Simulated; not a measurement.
# Si2PrPt2F, r2SCAN: a self-consistent calculation at fixed positions

Program: an electronic-structure code (development build), plane waves with its own PAW datasets. The cell is a crystal's, with a point defect. It was generated, and needn't be a real material.

## Input

Lengths are in Å, energies in eV and positions fractional. Keys for the starting density, mixing and convergence are left out.

```yaml
crystal:
  lattice:
    - [-0.005669, 4.43906, 0.070238]
    - [4.425851, -0.005669, 0.039689]
    - [2.164344, 2.135736, -5.065988]
  atoms:
    - { symbol: Si, position: [0.352877, 0.391872, 0.219329] }
    - { symbol: Si, position: [0.647548, 0.585046, 0.732707] }
    - { symbol: Pr, position: [0.971083, 0.993076, 0.009266], spin: 2.0 }
    - { symbol: Pt, position: [0.776196, 0.28852, 0.471781] }
    - { symbol: Pt, position: [0.253194, 0.745832, 0.493137] }
    - { symbol: F, position: [0.760271, 0.516299, 0.977743] }
kpoints:
  mp_grid: { grid: [5, 5, 4], shift: [0.0, 0.0, 0.0] }
magnetization:
  spin_polarized: true
scf:
  occupations: { method: tetrahedron }
hamiltonian:
  pseudopotentials: { kind: paw }
  xc: r2scan
total_charge: -1
basis:
  ecutwfc: 500
```

## Result

- Free energy: -34096.9399 eV per cell, -5682.8233 eV per atom (its zero depends on the PAW datasets)
- Valence electrons: 65
- k-points at the start of the run: 51
- Spin: collinear
- Total spin moment of the cell: about 2.4 μB

Electrons near each atom are the smooth valence density's integral over a sphere (radii in Å: Si 1.40, Pr 1.40, Pt 1.40, F 0.96). The spheres may overlap, only waves up to 11 Å⁻¹ are summed, and the values aren't ionic charges. The spin moments are the program's own, from other spheres that don't overlap.

| Atom | Electrons | Spin moment, μB |
|---|---|---|
| Si 1 | 4.06 | -0.01 |
| Si 2 | 4.88 | 0.00 |
| Pr 3 | 10.57 | 2.20 |
| Pt 4 | 17.28 | -0.01 |
| Pt 5 | 17.18 | -0.01 |
| F 6 | 7.02 | 0.00 |

Long-wave Fourier components of the smooth valence density, as its integral over the cell times exp(-iG·r), in electrons:

| h k l | d, Å | Re | Im |
|---|---|---|---|
| 0 0 1 | 5.118 | -14.1 | -2.96 |
| 1 0 0 | 4.119 | 7.82 | 7.09 |
| 0 1 0 | 4.089 | -4.83 | 1.10 |
| 0 1 1 | 4.036 | 1.51 | -0.87 |
| 1 0 1 | 4.025 | 4.03 | 6.26 |
| 1 -1 0 | 3.138 | -14.4 | -5.02 |
| 1 1 1 | 3.129 | -14.4 | -1.67 |
| 1 0 -1 | 2.747 | 4.31 | 6.42 |
| 0 1 -1 | 2.726 | 4.65 | 0.76 |
| 1 1 0 | 2.712 | 22.8 | -7.62 |
| 1 -1 -1 | 2.687 | 23.2 | -5.70 |
| 0 1 2 | 2.679 | 0.85 | -0.84 |
| 1 0 2 | 2.664 | 3.18 | 5.14 |
| 1 -1 1 | 2.664 | 25.0 | -1.99 |

This state isn't known to be the ground state. An open f shell has many self-consistent states, and a run often ends in a higher one.
